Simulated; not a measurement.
# O6Ti2Co2, r2SCAN: a self-consistent calculation at fixed positions

Program: an electronic-structure code (development build), plane waves with its own PAW datasets. The cell is strained, with displaced atoms. It was generated, and needn't be a real material.

## Input

Lengths are in Å, energies in eV and positions fractional. Keys for the starting density, mixing and convergence are left out.

```yaml
crystal:
  lattice:
    - [2.365613, -4.495671, -0.039355]
    - [0.025994, 2.829422, -4.224753]
    - [3.204805, 4.491046, 0.00204]
  atoms:
    - { symbol: O, position: [0.472753, 0.711361, 0.657192] }
    - { symbol: O, position: [0.290578, 0.106066, 0.662161] }
    - { symbol: O, position: [0.872899, 0.484386, 0.645422] }
    - { symbol: O, position: [0.494051, 0.257349, 0.338367] }
    - { symbol: O, position: [0.689819, 0.851943, 0.374746] }
    - { symbol: O, position: [0.125103, 0.525399, 0.338175] }
    - { symbol: Ti, position: [0.171694, 0.873931, 0.445592] }
    - { symbol: Ti, position: [0.864098, 0.132958, 0.571255] }
    - { symbol: Co, position: [0.341608, 0.657876, 0.037283] }
    - { symbol: Co, position: [0.644818, 0.331128, 0.963754] }
kpoints:
  mp_grid: { grid: [4, 4, 4], shift: [0.0, 0.0, 0.0] }
magnetization:
  spin_polarized: false
scf:
  occupations: { method: tetrahedron }
  lower_state_search: "off"
hamiltonian:
  pseudopotentials: { kind: paw }
  xc: r2scan
basis:
  ecutwfc: 500
```

## Result

- Free energy: -18679.3852 eV per cell, -1867.9385 eV per atom (its zero depends on the PAW datasets)
- Valence electrons: 94
- k-points at the start of the run: 36
- Spin: not polarised

Electrons near each atom are the smooth valence density's integral over a sphere (radii in Å: O 0.95, Ti 1.40, Co 1.39). The spheres may overlap, only waves up to 11 Å⁻¹ are summed, and the values aren't ionic charges.

| Atom | Electrons |
|---|---|
| O 1 | 5.75 |
| O 2 | 5.79 |
| O 3 | 5.68 |
| O 4 | 5.74 |
| O 5 | 5.69 |
| O 6 | 5.69 |
| Ti 7 | 12.59 |
| Ti 8 | 11.86 |
| Co 9 | 16.23 |
| Co 10 | 16.18 |

Long-wave Fourier components of the smooth valence density, as the integral over the cell of the density times exp(-iG·r), in electrons:

| h k l | d, Å | Re | Im |
|---|---|---|---|
| 0 0 1 | 4.693 | -7.13 | 1.16 |
| 1 0 0 | 4.249 | -12.9 | -3.09 |
| 0 1 0 | 4.239 | -7.37 | 0.32 |
| 1 -1 -1 | 4.176 | -9.57 | -1.05 |
| 0 1 1 | 3.768 | -14.0 | -0.52 |
| 1 0 -1 | 3.747 | -12.8 | -0.90 |
| 1 -1 0 | 3.724 | -17.0 | -0.43 |
| 1 0 1 | 2.770 | -24.6 | 0.89 |
| 0 1 -1 | 2.756 | -25.7 | -2.69 |
| 1 -1 -2 | 2.738 | -23.9 | 0.28 |
| 1 1 0 | 2.583 | 25.0 | -0.82 |
| 1 -2 -1 | 2.542 | 22.4 | 0.38 |
| 2 -1 -1 | 2.540 | 26.3 | -0.84 |
| 0 1 2 | 2.384 | 0.35 | 1.62 |

This state isn't known to be the ground state. Spin polarisation was switched off, and a magnetic state may lie much lower.
